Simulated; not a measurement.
# Pd7Ag, a composed functional: a self-consistent calculation at fixed positions

Program: an electronic-structure code (development build), plane waves with its own PAW datasets. The cell is a known structure type with other elements put in, at an estimated volume. It was generated, and needn't be a real material.

## Input

Lengths are in Å, energies in eV and positions fractional. Keys for the starting density, mixing and convergence are left out.

```yaml
crystal:
  lattice:
    - [0.0, 3.907041, 3.907041]
    - [3.907041, 0.0, 3.907041]
    - [3.907041, 3.907041, 0.0]
  atoms:
    - { symbol: Pd, position: [0.5, 0.5, 0.5] }
    - { symbol: Pd, position: [0.5, 0.0, 0.0] }
    - { symbol: Pd, position: [0.5, 0.0, 0.5] }
    - { symbol: Pd, position: [0.0, 0.5, 0.5] }
    - { symbol: Pd, position: [0.0, 0.5, 0.0] }
    - { symbol: Pd, position: [0.5, 0.5, 0.0] }
    - { symbol: Pd, position: [0.0, 0.0, 0.5] }
    - { symbol: Ag, position: [0.0, 0.0, 0.0] }
kpoints:
  mp_grid: { grid: [4, 4, 4], shift: [0.0, 0.0, 0.0] }
magnetization:
  spin_polarized: false
scf:
  occupations: { method: fermi_dirac, width: 0.0286 }
  lower_state_search: "off"
hamiltonian:
  pseudopotentials: { kind: paw }
  xc: { exchange: { pbe: 0.43, rpbe: 0.57 }, correlation: pbe }
basis:
  ecutwfc: 420
```

## Result

- Free energy: -56435.4836 eV per cell, -7054.4354 eV per atom (its zero depends on the PAW datasets)
- Energy extrapolated to zero smearing: -56435.4496 eV per cell
- Valence electrons: 145
- k-points at the start of the run: 8
- Spin: not polarised

Electrons near each atom are the smooth valence density's integral over a sphere (radii in Å: Pd 1.40, Ag 1.40). The spheres may overlap, only waves up to 11 Å⁻¹ are summed, and the values aren't ionic charges.

| Atom | Electrons |
|---|---|
| Pd 1 | 17.34 |
| Pd 2 | 17.35 |
| Pd 3 | 17.35 |
| Pd 4 | 17.35 |
| Pd 5 | 17.35 |
| Pd 6 | 17.35 |
| Pd 7 | 17.35 |
| Ag 8 | 18.31 |

Long-wave Fourier components of the smooth valence density, as its integral over the cell times exp(-iG·r), in electrons:

| h k l | d, Å | Re | Im |
|---|---|---|---|
| 0 0 1 | 4.511 | 0.99 | 0.00 |
| 0 1 0 | 4.511 | 0.99 | 0.00 |
| 1 0 0 | 4.511 | 0.99 | 0.00 |
| 1 1 1 | 4.511 | 0.99 | 0.00 |
| 0 1 1 | 3.907 | 0.98 | 0.00 |
| 1 0 1 | 3.907 | 0.98 | 0.00 |
| 1 1 0 | 3.907 | 0.98 | 0.00 |
| 0 1 -1 | 2.763 | 0.98 | 0.00 |
| 1 0 -1 | 2.763 | 0.98 | 0.00 |
| 1 1 2 | 2.763 | 0.98 | 0.00 |
| 1 -1 0 | 2.763 | 0.98 | 0.00 |
| 1 2 1 | 2.763 | 0.98 | 0.00 |
| 2 1 1 | 2.763 | 0.98 | 0.00 |
| 0 1 2 | 2.356 | 0.98 | 0.00 |

This state isn't known to be the ground state.
